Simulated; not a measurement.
# Y2Ge2O7, a composed functional: a self-consistent calculation at fixed positions

Program: an electronic-structure code (development build), plane waves with its own PAW datasets. The cell is a known structure type with other elements put in, at an estimated volume, with no exact symmetry. It was generated, and needn't be a real material.

## Input

Lengths are in Å, energies in eV and positions fractional. Keys for the starting density, mixing and convergence are left out.

```yaml
crystal:
  lattice:
    - [3.58184485, 4.57366042, 0.12611524]
    - [3.49317283, -4.50568115, -0.02356049]
    - [0.91872631, -0.0676581, -4.35067735]
  atoms:
    - { symbol: "Y", position: [0.291143, 0.697925, 0.968554] }
    - { symbol: "Y", position: [0.702187, 0.296506, 0.012945] }
    - { symbol: Ge, position: [0.225462, 0.232766, 0.599363] }
    - { symbol: Ge, position: [0.789383, 0.782135, 0.421386] }
    - { symbol: O, position: [0.999929, 0.98546, 0.517176] }
    - { symbol: O, position: [0.361822, 0.390846, 0.296615] }
    - { symbol: O, position: [0.621621, 0.626031, 0.718652] }
    - { symbol: O, position: [0.371856, 0.094453, 0.770178] }
    - { symbol: O, position: [0.919246, 0.621865, 0.198591] }
    - { symbol: O, position: [0.610705, 0.896477, 0.215279] }
    - { symbol: O, position: [0.075925, 0.38723, 0.78962] }
kpoints:
  mp_grid: { grid: [3, 4, 4], shift: [0.0, 0.5, 0.0] }
magnetization:
  spin_polarized: false
scf:
  occupations: { method: fermi_dirac }
  lower_state_search: "off"
hamiltonian:
  pseudopotentials: { kind: paw }
  xc: { exchange: slater, correlation: vwn5 }
total_charge: -2
basis:
  ecutwfc: 420
```

## Result

- Free energy: -19794.4918 eV per cell, -1799.4993 eV per atom (its zero depends on the PAW datasets)
- Energy extrapolated to zero smearing: -19794.4376 eV per cell
- Valence electrons: 94
- k-points at the start of the run: 24
- Spin: not polarised

Electrons near each atom are the smooth valence density's integral over a sphere (radii in Å: Y 1.40, Ge 1.40, O 0.95). The spheres may overlap, only waves up to 11 Å⁻¹ are summed, and the values aren't ionic charges.

| Atom | Electrons |
|---|---|
| Y 1 | 9.29 |
| Y 2 | 9.21 |
| Ge 3 | 17.63 |
| Ge 4 | 17.11 |
| O 5 | 6.00 |
| O 6 | 6.02 |
| O 7 | 5.99 |
| O 8 | 6.11 |
| O 9 | 5.87 |
| O 10 | 5.91 |
| O 11 | 5.94 |

Long-wave Fourier components of the smooth valence density, as its integral over the cell times exp(-iG·r), in electrons:

| h k l | d, Å | Re | Im |
|---|---|---|---|
| 1 0 0 | 5.583 | -0.28 | -0.94 |
| 0 1 0 | 5.446 | -3.29 | 1.17 |
| 1 -1 0 | 4.537 | 20.3 | 0.40 |
| 0 0 1 | 4.362 | -7.58 | 2.93 |
| 0 1 1 | 3.731 | 4.40 | -0.14 |
| 1 0 1 | 3.686 | 7.60 | 0.43 |
| 1 1 0 | 3.471 | -20.8 | 2.05 |
| 1 0 -1 | 3.233 | -24.1 | 0.20 |
| 1 -1 -1 | 3.199 | -33.9 | -0.91 |
| 0 1 -1 | 3.151 | -23.5 | -0.48 |
| 1 -1 1 | 3.093 | -33.1 | 1.20 |
| 1 1 1 | 3.014 | 32.2 | -2.37 |
| 2 -1 0 | 2.799 | 7.72 | -1.58 |
| 2 0 0 | 2.792 | -16.1 | 1.36 |

This state isn't known to be the ground state.
